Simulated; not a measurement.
# Pt6Mg6Nd6, PBE: a self-consistent calculation at fixed positions

Program: an electronic-structure code (development build), plane waves with its own PAW datasets. The cell is strained, with displaced atoms. It was generated, and needn't be a real material.

## Input

Lengths are in Å, energies in eV and positions fractional. Keys for the starting density, mixing and convergence are left out.

```yaml
crystal:
  lattice:
    - [7.402565, 0.078214, -0.21294]
    - [-3.750573, 6.654137, 4.290944]
    - [-0.234052, 0.113798, 8.189622]
  atoms:
    - { symbol: Pt, position: [0.343151, 0.693696, 0.386371] }
    - { symbol: Pt, position: [0.354603, 0.677955, 0.932141] }
    - { symbol: Pt, position: [0.654946, 0.353561, 0.069677] }
    - { symbol: Pt, position: [0.6779, 0.354503, 0.57716] }
    - { symbol: Mg, position: [0.244589, 0.99734, 0.249935] }
    - { symbol: Mg, position: [0.212828, 0.995203, 0.758483] }
    - { symbol: Mg, position: [0.767302, 0.748079, 0.380441] }
    - { symbol: Mg, position: [0.749458, 0.750346, 0.882981] }
    - { symbol: Mg, position: [0.022059, 0.246599, 0.113802] }
    - { symbol: Mg, position: [0.026541, 0.239509, 0.650858] }
    - { symbol: Pt, position: [0.986325, 0.017289, 0.996072] }
    - { symbol: Pt, position: [0.012631, 0.984629, 0.498729] }
    - { symbol: Nd, position: [0.577856, 0.020725, 0.995397] }
    - { symbol: Nd, position: [0.599104, 0.023072, 0.498899] }
    - { symbol: Nd, position: [0.431842, 0.416263, 0.281702] }
    - { symbol: Nd, position: [0.416971, 0.400122, 0.811814] }
    - { symbol: Nd, position: [0.9791, 0.583012, 0.21933] }
    - { symbol: Nd, position: [0.009162, 0.578745, 0.700241] }
kpoints:
  mp_grid: { grid: [3, 3, 3], shift: [0.0, 0.0, 0.5] }
magnetization:
  spin_polarized: false
scf:
  occupations: { method: fermi_dirac }
  lower_state_search: "off"
hamiltonian:
  pseudopotentials: { kind: paw }
  xc: pbe
basis:
  ecutwfc: 420
```

## Result

- Free energy: -130671.7821 eV per cell, -7259.5435 eV per atom (its zero depends on the PAW datasets)
- Energy extrapolated to zero smearing: -130669.9769 eV per cell
- Valence electrons: 252
- k-points at the start of the run: 14
- Spin: not polarised

Electrons near each atom are the smooth valence density's integral over a sphere (radii in Å: Pt 1.40, Mg 1.40, Nd 1.40). The spheres may overlap, only waves up to 11 Å⁻¹ are summed, and the values aren't ionic charges.

| Atom | Electrons |
|---|---|
| Pt 1 | 16.96 |
| Pt 2 | 16.96 |
| Pt 3 | 17.09 |
| Pt 4 | 17.05 |
| Mg 5 | 9.19 |
| Mg 6 | 9.13 |
| Mg 7 | 9.13 |
| Mg 8 | 9.13 |
| Mg 9 | 9.11 |
| Mg 10 | 9.19 |
| Pt 11 | 17.10 |
| Pt 12 | 17.02 |
| Nd 13 | 11.58 |
| Nd 14 | 11.50 |
| Nd 15 | 11.61 |
| Nd 16 | 11.64 |
| Nd 17 | 11.57 |
| Nd 18 | 11.56 |

Long-wave Fourier components of the smooth valence density, as its integral over the cell times exp(-iG·r), in electrons:

| h k l | d, Å | Re | Im |
|---|---|---|---|
| 0 1 1 | 7.051 | 4.71 | -2.66 |
| 0 0 1 | 6.875 | 5.82 | -2.41 |
| 0 1 0 | 6.633 | 1.97 | -0.24 |
| 1 0 0 | 6.519 | 1.40 | 1.61 |
| 1 -1 0 | 6.398 | 8.65 | -8.10 |
| 1 -1 -1 | 5.648 | 7.00 | 5.75 |
| 1 0 1 | 5.333 | -8.53 | 3.50 |
| 1 -2 -1 | 4.306 | -3.41 | 4.04 |
| 1 0 -1 | 4.295 | -4.24 | -6.57 |
| 1 1 1 | 4.228 | 2.67 | -3.27 |
| 0 1 2 | 4.088 | -21.1 | 2.07 |
| 1 -1 1 | 4.088 | 2.86 | 10.4 |
| 0 2 1 | 3.937 | -3.77 | -4.11 |
| 0 1 -1 | 3.845 | -7.52 | -6.14 |

This state isn't known to be the ground state.
